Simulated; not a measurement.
# EuRhAl4GeSi, PBE: a self-consistent calculation at fixed positions

Program: an electronic-structure code (development build), plane waves with its own PAW datasets. The cell is a crystal's, with a point defect. It was generated, and needn't be a real material.

## Input

Lengths are in Å, energies in eV and positions fractional. Keys for the starting density, mixing and convergence are left out.

```yaml
crystal:
  lattice:
    - [4.16391, 0.067794, 0.037528]
    - [0.067794, 4.057606, -0.026172]
    - [0.07449, -0.05195, 8.49258]
  atoms:
    - { symbol: Eu, position: [0.98244, 0.968951, 0.495839] }
    - { symbol: Rh, position: [0.973102, 0.97789, 0.006642] }
    - { symbol: Al, position: [0.966222, 0.485732, 0.161046] }
    - { symbol: Al, position: [0.490769, 0.04443, 0.195426] }
    - { symbol: Al, position: [0.922353, 0.458401, 0.81377] }
    - { symbol: Al, position: [0.432331, 0.998787, 0.78824] }
    - { symbol: Ge, position: [0.506622, 0.517243, 0.349794] }
    - { symbol: Si, position: [0.524622, 0.408562, 0.651929] }
kpoints:
  mp_grid: { grid: [4, 5, 2], shift: [0.0, 0.5, 0.0] }
magnetization:
  spin_polarized: false
scf:
  occupations: { method: fermi_dirac }
  lower_state_search: "off"
hamiltonian:
  pseudopotentials: { kind: paw }
  xc: pbe
basis:
  ecutwfc: 420
```

## Result

- Free energy: -22245.6952 eV per cell, -2780.7119 eV per atom (its zero depends on the PAW datasets)
- Energy extrapolated to zero smearing: -22245.2901 eV per cell
- Valence electrons: 64
- k-points at the start of the run: 22
- Spin: not polarised

Electrons near each atom are the smooth valence density's integral over a sphere (radii in Å: Eu 1.40, Rh 1.40, Al 1.40, Ge 1.40, Si 1.40). The spheres may overlap, only waves up to 11 Å⁻¹ are summed, and the values aren't ionic charges.

| Atom | Electrons |
|---|---|
| Eu 1 | 14.83 |
| Rh 2 | 16.47 |
| Al 3 | 2.38 |
| Al 4 | 2.34 |
| Al 5 | 2.35 |
| Al 6 | 2.41 |
| Ge 7 | 13.31 |
| Si 8 | 3.81 |

Long-wave Fourier components of the smooth valence density, as its integral over the cell times exp(-iG·r), in electrons:

| h k l | d, Å | Re | Im |
|---|---|---|---|
| 0 0 1 | 8.491 | -5.60 | -8.71 |
| 0 0 2 | 4.245 | 17.8 | 7.80 |
| 1 0 0 | 4.162 | 11.7 | 4.70 |
| 0 1 0 | 4.056 | 11.9 | 3.41 |
| 1 0 1 | 3.764 | 9.09 | 7.11 |
| 1 0 -1 | 3.711 | 8.33 | -5.92 |
| 0 1 -1 | 3.678 | 6.18 | -7.50 |
| 0 1 1 | 3.641 | 9.78 | 5.83 |
| 1 0 2 | 2.999 | 23.7 | -6.03 |
| 1 1 0 | 2.954 | 27.9 | 4.50 |
| 0 1 -2 | 2.952 | 24.3 | 12.1 |
| 1 0 -2 | 2.945 | 23.5 | 11.2 |
| 0 1 2 | 2.914 | 20.9 | -5.24 |
| 1 -1 0 | 2.858 | 27.9 | -1.00 |

This state isn't known to be the ground state.
